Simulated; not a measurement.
# B2Ni3Er, a composed functional: a self-consistent calculation at fixed positions

Program: an electronic-structure code (development build), plane waves with its own PAW datasets. The cell is a known structure type with other elements put in, at an estimated volume. It was generated, and needn't be a real material.

## Input

Lengths are in Å, energies in eV and positions fractional. Keys for the starting density, mixing and convergence are left out.

```yaml
crystal:
  lattice:
    - [5.311282, 0.0, 0.0]
    - [-2.655641, 4.599707, 0.0]
    - [0.0, 0.0, 2.983276]
  atoms:
    - { symbol: B, position: [0.3333, 0.6667, 0.0] }
    - { symbol: B, position: [0.6666, 0.3333, 0.0] }
    - { symbol: Ni, position: [0.5, 0.0, 0.5] }
    - { symbol: Ni, position: [0.5, 0.5, 0.5] }
    - { symbol: Ni, position: [0.0, 0.5, 0.5] }
    - { symbol: Er, position: [0.0, 0.0, 0.0] }
kpoints:
  mp_grid: { grid: [2, 2, 4], shift: [0, 0, 0] }
magnetization:
  spin_polarized: false
scf:
  occupations: { method: fermi_dirac }
hamiltonian:
  pseudopotentials: { kind: paw }
  xc: { exchange: pbe, correlation: pbe, exx: { coeff: 0.157 } }
basis:
  ecutwfc: 420
```

## Result

The hybrid ran on the mesh above. Its free energy and density were then corrected to a 4×4×6 mesh, by adding the change that a PBE run showed between the two meshes.

- Free energy: -29912.1188 eV per cell, -4985.3531 eV per atom (its zero depends on the PAW datasets)
- Valence electrons: 82
- k-points at the start of the run: 9
- Spin: not polarised

Electrons near each atom are the smooth valence density's integral over a sphere (radii in Å: B 1.15, Ni 1.38, Er 1.40). The spheres may overlap, only waves up to 11 Å⁻¹ are summed, and the values aren't ionic charges.

| Atom | Electrons |
|---|---|
| B 1 | 2.75 |
| B 2 | 2.75 |
| Ni 3 | 18.03 |
| Ni 4 | 18.01 |
| Ni 5 | 18.01 |
| Er 6 | 20.12 |

Long-wave Fourier components of the smooth valence density, as its integral over the cell times exp(-iG·r), in electrons:

| h k l | d, Å | Re | Im |
|---|---|---|---|
| 0 1 0 | 4.600 | -0.03 | 0.00 |
| 1 0 0 | 4.600 | -0.05 | 0.00 |
| 1 -1 0 | 4.600 | -0.05 | 0.00 |
| 0 0 1 | 2.983 | -23.5 | 0.00 |
| 1 1 0 | 2.656 | 2.64 | 0.00 |
| 1 -2 0 | 2.656 | 2.64 | 0.00 |
| 2 -1 0 | 2.656 | 2.63 | 0.00 |
| 0 1 1 | 2.503 | 24.2 | 0.00 |
| 0 1 -1 | 2.503 | 24.2 | 0.00 |
| 1 0 1 | 2.503 | 24.3 | 0.00 |
| 1 0 -1 | 2.503 | 24.3 | 0.00 |
| 1 -1 1 | 2.503 | 24.3 | 0.00 |
| 1 -1 -1 | 2.503 | 24.3 | 0.00 |
| 0 2 0 | 2.300 | 46.1 | 0.00 |

A later search on this cell and these settings reached a lower state, so the state above isn't the ground state.
